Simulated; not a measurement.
# Ir2O4, a composed functional: a self-consistent calculation at fixed positions

Program: an electronic-structure code (development build), plane waves with its own PAW datasets. The cell matches entry 1548817 of the Crystallography Open Database, at 0.972 times its volume per atom.

## Input

Lengths are in Å, energies in eV and positions fractional. Keys for the starting density, mixing and convergence are left out.

```yaml
crystal:
  lattice:
    - [4.462127, 0.0, 0.0]
    - [0.0, 4.462127, 0.0]
    - [0.0, 0.0, 3.128471]
  atoms:
    - { symbol: Ir, position: [0.0, 0.0, 0.0] }
    - { symbol: Ir, position: [0.5, 0.5, 0.5] }
    - { symbol: O, position: [0.3077, 0.3077, 0.0] }
    - { symbol: O, position: [0.1923, 0.8077, 0.5] }
    - { symbol: O, position: [0.6923, 0.6923, 0.0] }
    - { symbol: O, position: [0.8077, 0.1923, 0.5] }
kpoints:
  mp_grid: { grid: [4, 4, 6], shift: [0.5, 0.5, 0.5] }
magnetization:
  spin_polarized: false
scf:
  occupations: { method: gaussian, width: 0.0272 }
  lower_state_search: "off"
hamiltonian:
  pseudopotentials: { kind: paw }
  xc: { exchange: slater, correlation: vwn5 }
basis:
  ecutwfc: 420
```

## Result

- Free energy: -25545.2375 eV per cell, -4257.5396 eV per atom (its zero depends on the PAW datasets)
- Energy extrapolated to zero smearing: -25545.2361 eV per cell
- Valence electrons: 58
- k-points at the start of the run: 9
- Spin: not polarised

Electrons near each atom are the smooth valence density's integral over a sphere (radii in Å: Ir 1.40, O 0.95). The spheres may overlap, only waves up to 11 Å⁻¹ are summed, and the values aren't ionic charges.

| Atom | Electrons |
|---|---|
| Ir 1 | 16.74 |
| Ir 2 | 16.74 |
| O 3 | 5.78 |
| O 4 | 5.78 |
| O 5 | 5.78 |
| O 6 | 5.78 |

Long-wave Fourier components of the smooth valence density, as its integral over the cell times exp(-iG·r), in electrons:

| h k l | d, Å | Re | Im |
|---|---|---|---|
| 1 1 0 | 3.155 | 22.6 | 0.00 |
| 1 -1 0 | 3.155 | 22.6 | 0.00 |
| 0 1 1 | 2.562 | 11.0 | 0.00 |
| 0 1 -1 | 2.562 | 11.0 | 0.00 |
| 1 0 1 | 2.562 | 11.0 | 0.00 |
| 1 0 -1 | 2.562 | 11.0 | 0.00 |
| 0 2 0 | 2.231 | 3.59 | 0.00 |
| 2 0 0 | 2.231 | 3.59 | 0.00 |
| 1 1 1 | 2.222 | -11.8 | 0.00 |
| 1 1 -1 | 2.222 | -11.8 | 0.00 |
| 1 -1 1 | 2.222 | 11.8 | 0.00 |
| 1 -1 -1 | 2.222 | 11.8 | 0.00 |
| 1 2 0 | 1.996 | 7.42 | 0.00 |
| 1 -2 0 | 1.996 | -7.42 | 0.00 |

This state isn't known to be the ground state.
